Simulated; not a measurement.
# Ni2F4, PBE +U: a self-consistent calculation at fixed positions

Program: an electronic-structure code (development build), plane waves with its own PAW datasets. The cell is a known structure type with other elements put in, at an estimated volume. It was generated, and needn't be a real material.

## Input

Lengths are in Å, energies in eV and positions fractional. Keys for the starting density, mixing and convergence are left out.

```yaml
crystal:
  lattice:
    - [4.62303618, 0.0, 0.0]
    - [0.0, 4.62303618, 0.0]
    - [0.0, 0.0, 3.03896058]
  atoms:
    - { symbol: Ni, position: [0.0, 0.0, 0.0], spin: 2.0 }
    - { symbol: Ni, position: [0.5, 0.5, 0.5], spin: -2.0 }
    - { symbol: F, position: [0.304, 0.304, 0.0] }
    - { symbol: F, position: [0.696, 0.696, 0.0] }
    - { symbol: F, position: [0.804, 0.196, 0.5] }
    - { symbol: F, position: [0.196, 0.804, 0.5] }
kpoints:
  mp_grid: { grid: [4, 4, 6], shift: [0.5, 0.5, 0.5] }
magnetization:
  spin_polarized: true
scf:
  occupations: { method: fermi_dirac }
hamiltonian:
  pseudopotentials: { kind: paw }
  xc: pbe
  hubbard:
    projectors: all-electron-ortho-atomic
    sites: [{ species: Ni, l: d, u_eff: 2.23 }]
basis:
  ecutwfc: 420
```

## Result

- Free energy: -14911.3107 eV per cell, -2485.2185 eV per atom (its zero depends on the PAW datasets)
- Energy extrapolated to zero smearing: -14911.3107 eV per cell
- Valence electrons: 64
- k-points at the start of the run: 18
- Spin: collinear
- Total spin moment of the cell: about 0.0 μB

Electrons near each atom are the smooth valence density's integral over a sphere (radii in Å: Ni 1.38, F 0.96). The spheres may overlap, only waves up to 11 Å⁻¹ are summed, and the values aren't ionic charges. The spin moments are the program's own, from other spheres that don't overlap.

| Atom | Electrons | Spin moment, μB |
|---|---|---|
| Ni 1 | 17.72 | 1.67 |
| Ni 2 | 17.72 | -1.67 |
| F 3 | 6.74 | -0.04 |
| F 4 | 6.74 | -0.04 |
| F 5 | 6.74 | 0.04 |
| F 6 | 6.74 | 0.04 |

Long-wave Fourier components of the smooth valence density, as its integral over the cell times exp(-iG·r), in electrons:

| h k l | d, Å | Re | Im |
|---|---|---|---|
| 1 1 0 | 3.269 | 30.3 | 0.00 |
| 1 -1 0 | 3.269 | 30.3 | 0.00 |
| 0 1 1 | 2.539 | 18.1 | 0.00 |
| 0 1 -1 | 2.539 | 18.1 | 0.00 |
| 1 0 1 | 2.539 | 18.1 | 0.00 |
| 1 0 -1 | 2.539 | 18.1 | 0.00 |
| 0 2 0 | 2.312 | 9.10 | 0.00 |
| 2 0 0 | 2.312 | 9.10 | 0.00 |
| 1 1 1 | 2.226 | -15.8 | 0.00 |
| 1 1 -1 | 2.226 | -15.8 | 0.00 |
| 1 -1 1 | 2.226 | 15.8 | 0.00 |
| 1 -1 -1 | 2.226 | 15.8 | 0.00 |
| 1 2 0 | 2.067 | 9.79 | 0.00 |
| 1 -2 0 | 2.067 | -9.79 | 0.00 |

This state isn't known to be the ground state.
